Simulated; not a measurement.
# Sr6O2Ni2, a composed functional +U: a self-consistent calculation at fixed positions

Program: an electronic-structure code (development build), plane waves with its own PAW datasets. The cell is a known structure type with other elements put in, at an estimated volume. It was generated, and needn't be a real material.

## Input

Lengths are in Å, energies in eV and positions fractional. Keys for the starting density, mixing and convergence are left out.

```yaml
crystal:
  lattice:
    - [9.758738, 0.0, 0.0]
    - [0.0, 4.879369, 0.0]
    - [0.0, 0.0, 4.879369]
  atoms:
    - { symbol: Sr, position: [0.0, 0.5, 0.5] }
    - { symbol: Sr, position: [0.5, 0.5, 0.5] }
    - { symbol: Sr, position: [0.25, 0.0, 0.5] }
    - { symbol: Sr, position: [0.75, 0.0, 0.5] }
    - { symbol: Sr, position: [0.25, 0.5, 0.0] }
    - { symbol: Sr, position: [0.75, 0.5, 0.0] }
    - { symbol: O, position: [0.25, 0.5, 0.5] }
    - { symbol: O, position: [0.75, 0.5, 0.5] }
    - { symbol: Ni, position: [0.0, 0.0, 0.0], spin: 2.0 }
    - { symbol: Ni, position: [0.5, 0.0, 0.0], spin: -2.0 }
kpoints:
  mp_grid: { grid: [2, 4, 4], shift: [0.5, 0.5, 0.5] }
magnetization:
  spin_polarized: true
scf:
  occupations: { method: fermi_dirac, width: 0.0305 }
hamiltonian:
  pseudopotentials: { kind: paw }
  xc: { exchange: r2scan, correlation: pbe }
  hubbard:
    sites: [{ species: Ni, l: d, u_eff: 6.22 }]
    projectors: all-electron-ortho-atomic
basis:
  ecutwfc: 500
```

## Result

- Free energy: -34155.8368 eV per cell, -3415.5837 eV per atom (its zero depends on the PAW datasets)
- Energy extrapolated to zero smearing: -34155.8243 eV per cell
- Valence electrons: 108
- k-points at the start of the run: 16 (the crystal's symmetry wasn't imposed)
- Spin: collinear
- Total spin moment of the cell: about 0.4 μB

Electrons near each atom are the smooth valence density's integral over a sphere (radii in Å: Sr 1.40, O 0.95, Ni 1.38). The spheres may overlap, only waves up to 11 Å⁻¹ are summed, and the values aren't ionic charges. The spin moments are the program's own, from other spheres that don't overlap.

| Atom | Electrons | Spin moment, μB |
|---|---|---|
| Sr 1 | 8.16 | -0.02 |
| Sr 2 | 8.16 | 0.04 |
| Sr 3 | 8.15 | 0.01 |
| Sr 4 | 8.15 | 0.01 |
| Sr 5 | 8.16 | 0.01 |
| Sr 6 | 8.16 | 0.01 |
| O 7 | 5.78 | 0.00 |
| O 8 | 5.78 | 0.00 |
| Ni 9 | 17.16 | 0.93 |
| Ni 10 | 17.16 | -0.86 |

Long-wave Fourier components of the smooth valence density, as its integral over the cell times exp(-iG·r), in electrons:

| h k l | d, Å | Re | Im |
|---|---|---|---|
| 0 0 1 | 4.879 | 7.32 | 0.00 |
| 0 1 0 | 4.879 | 7.25 | 0.00 |
| 2 0 0 | 4.879 | 7.31 | 0.00 |
| 0 1 1 | 3.450 | 28.2 | 0.00 |
| 0 1 -1 | 3.450 | 28.2 | 0.00 |
| 2 0 1 | 3.450 | 28.2 | 0.00 |
| 2 0 -1 | 3.450 | 28.2 | 0.00 |
| 2 1 0 | 3.450 | 28.2 | 0.00 |
| 2 -1 0 | 3.450 | 28.2 | 0.00 |
| 2 1 1 | 2.817 | 42.9 | 0.00 |
| 2 1 -1 | 2.817 | 42.9 | 0.00 |
| 2 -1 1 | 2.817 | 42.9 | 0.00 |
| 2 -1 -1 | 2.817 | 42.9 | 0.00 |
| 0 0 2 | 2.440 | 53.2 | 0.00 |

This state isn't known to be the ground state.
